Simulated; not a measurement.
# N2CH2, CAM-B3LYP: a self-consistent calculation at fixed positions

Program: an electronic-structure code (development build), plane waves with its own PAW datasets. The system is an isolated atom, molecule or cluster in a periodic box.

## Input

Lengths are in Å, energies in eV and positions fractional. Keys for the starting density, mixing and convergence are left out.

```yaml
crystal:
  lattice:
    - [10.423756, 0.0, 0.0]
    - [0.0, 12.291712, 0.0]
    - [0.0, 0.0, 9.681099]
  atoms:
    - { symbol: "N", position: [0.419529662, 0.582335376, 0.480020618] }
    - { symbol: C, position: [0.452038451, 0.477706383, 0.451712654] }
    - { symbol: "N", position: [0.497152658, 0.389990776, 0.454153075] }
    - { symbol: H, position: [0.466645607, 0.644225722, 0.548287346] }
    - { symbol: H, position: [0.580470338, 0.355774278, 0.496922667] }
kpoints:
  mp_grid: { grid: [1, 1, 1], shift: [0, 0, 0] }
magnetization:
  spin_polarized: false
scf:
  occupations: { method: methfessel_paxton, width: 0.0408 }
hamiltonian:
  pseudopotentials: { kind: paw }
  xc: cam_b3lyp
basis:
  ecutwfc: 420
```

## Result

- Free energy: -1050.8181 eV per cell, -210.1636 eV per atom (its zero depends on the PAW datasets)
- Valence electrons: 16
- k-points at the start of the run: 1
- Spin: not polarised

Electrons near each atom are the smooth valence density's integral over a sphere (radii in Å: N 1.02, C 1.06, H 0.66). The spheres may overlap, only waves up to 11 Å⁻¹ are summed, and the values aren't ionic charges.

| Atom | Electrons |
|---|---|
| N 1 | 5.16 |
| C 2 | 4.92 |
| N 3 | 5.56 |
| H 4 | 0.73 |
| H 5 | 0.83 |

Long-wave Fourier components of the smooth valence density, as its integral over the cell times exp(-iG·r), in electrons:

| h k l | d, Å | Re | Im |
|---|---|---|---|
| 0 1 0 | 12.292 | -13.0 | -1.13 |
| 1 0 0 | 10.424 | -14.4 | -3.54 |
| 0 0 1 | 9.681 | -14.8 | -2.98 |
| 1 1 0 | 7.950 | 13.1 | 4.47 |
| 1 -1 0 | 7.950 | 10.3 | 1.74 |
| 0 1 1 | 7.605 | 11.2 | 3.47 |
| 0 1 -1 | 7.605 | 12.9 | -1.52 |
| 1 0 1 | 7.094 | 12.8 | 6.02 |
| 1 0 -1 | 7.094 | 13.8 | 0.55 |
| 0 2 0 | 6.146 | 6.10 | 1.28 |
| 1 1 1 | 6.144 | -10.8 | -6.47 |
| 1 1 -1 | 6.144 | -13.5 | -1.71 |
| 1 -1 1 | 6.144 | -9.87 | -3.88 |
| 1 -1 -1 | 6.144 | -9.10 | 0.51 |

This state isn't known to be the ground state.
